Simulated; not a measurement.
# Cl2O2Am2, a composed functional: a self-consistent calculation at fixed positions

Program: an electronic-structure code (development build), plane waves with its own PAW datasets. The cell matches entry 4124687 of the Crystallography Open Database, at 1.002 times its volume per atom.

## Input

Lengths are in Å, energies in eV and positions fractional. Keys for the starting density, mixing and convergence are left out.

```yaml
crystal:
  lattice:
    - [4.002002, 0.0, 0.0]
    - [0.0, 4.002002, 0.0]
    - [0.0, 0.0, 6.783393]
  atoms:
    - { symbol: Cl, position: [0.0, 0.5, 0.635] }
    - { symbol: Cl, position: [0.5, 0.0, 0.365] }
    - { symbol: O, position: [0.0, 0.0, 0.0] }
    - { symbol: O, position: [0.5, 0.5, 0.0] }
    - { symbol: Am, position: [0.0, 0.5, 0.18], spin: -6.0 }
    - { symbol: Am, position: [0.5, 0.0, 0.82], spin: 6.0 }
kpoints:
  mp_grid: { grid: [5, 5, 3], shift: [0, 0, 0] }
magnetization:
  spin_polarized: true
scf:
  occupations: { method: fermi_dirac }
hamiltonian:
  pseudopotentials: { kind: paw }
  xc:
    exchange: pbe
    correlation: pbe
    exx: { coeff: 0.225, omega: 0.164 }
basis:
  ecutwfc: 420
```

## Result

- Free energy: -34533.0053 eV per cell, -5755.5009 eV per atom (its zero depends on the PAW datasets)
- Energy extrapolated to zero smearing: -34533.0053 eV per cell
- Valence electrons: 60
- k-points at the start of the run: 12
- Spin: collinear
- Total spin moment of the cell: about 0.0 μB

Electrons near each atom are the smooth valence density's integral over a sphere (radii in Å: Cl 1.28, O 0.95, Am 1.40). The spheres may overlap, only waves up to 11 Å⁻¹ are summed, and the values aren't ionic charges. The spin moments are the program's own, from other spheres that don't overlap.

| Atom | Electrons | Spin moment, μB |
|---|---|---|
| Cl 1 | 6.28 | 0.00 |
| Cl 2 | 6.28 | 0.00 |
| O 3 | 5.77 | 0.00 |
| O 4 | 5.77 | 0.00 |
| Am 5 | 14.28 | -5.43 |
| Am 6 | 14.28 | 5.43 |

Long-wave Fourier components of the smooth valence density, as the integral over the cell of the density times exp(-iG·r), in electrons:

| h k l | d, Å | Re | Im |
|---|---|---|---|
| 0 0 1 | 6.783 | 15.7 | 0.00 |
| 0 1 1 | 3.447 | 0.00 | 11.6 |
| 0 1 -1 | 3.447 | 0.00 | -11.6 |
| 1 0 1 | 3.447 | 0.00 | -11.6 |
| 1 0 -1 | 3.447 | 0.00 | 11.6 |
| 0 0 2 | 3.392 | -3.58 | 0.00 |
| 1 1 0 | 2.830 | -13.9 | 0.00 |
| 1 -1 0 | 2.830 | -13.9 | 0.00 |
| 1 1 1 | 2.612 | 5.84 | 0.00 |
| 1 1 -1 | 2.612 | 5.84 | 0.00 |
| 1 -1 1 | 2.612 | 5.84 | 0.00 |
| 1 -1 -1 | 2.612 | 5.84 | 0.00 |
| 0 1 2 | 2.587 | 0.00 | 16.6 |
| 0 1 -2 | 2.587 | 0.00 | -16.6 |

This state isn't known to be the ground state. An open f shell has many self-consistent states, and a run often ends in a higher one.
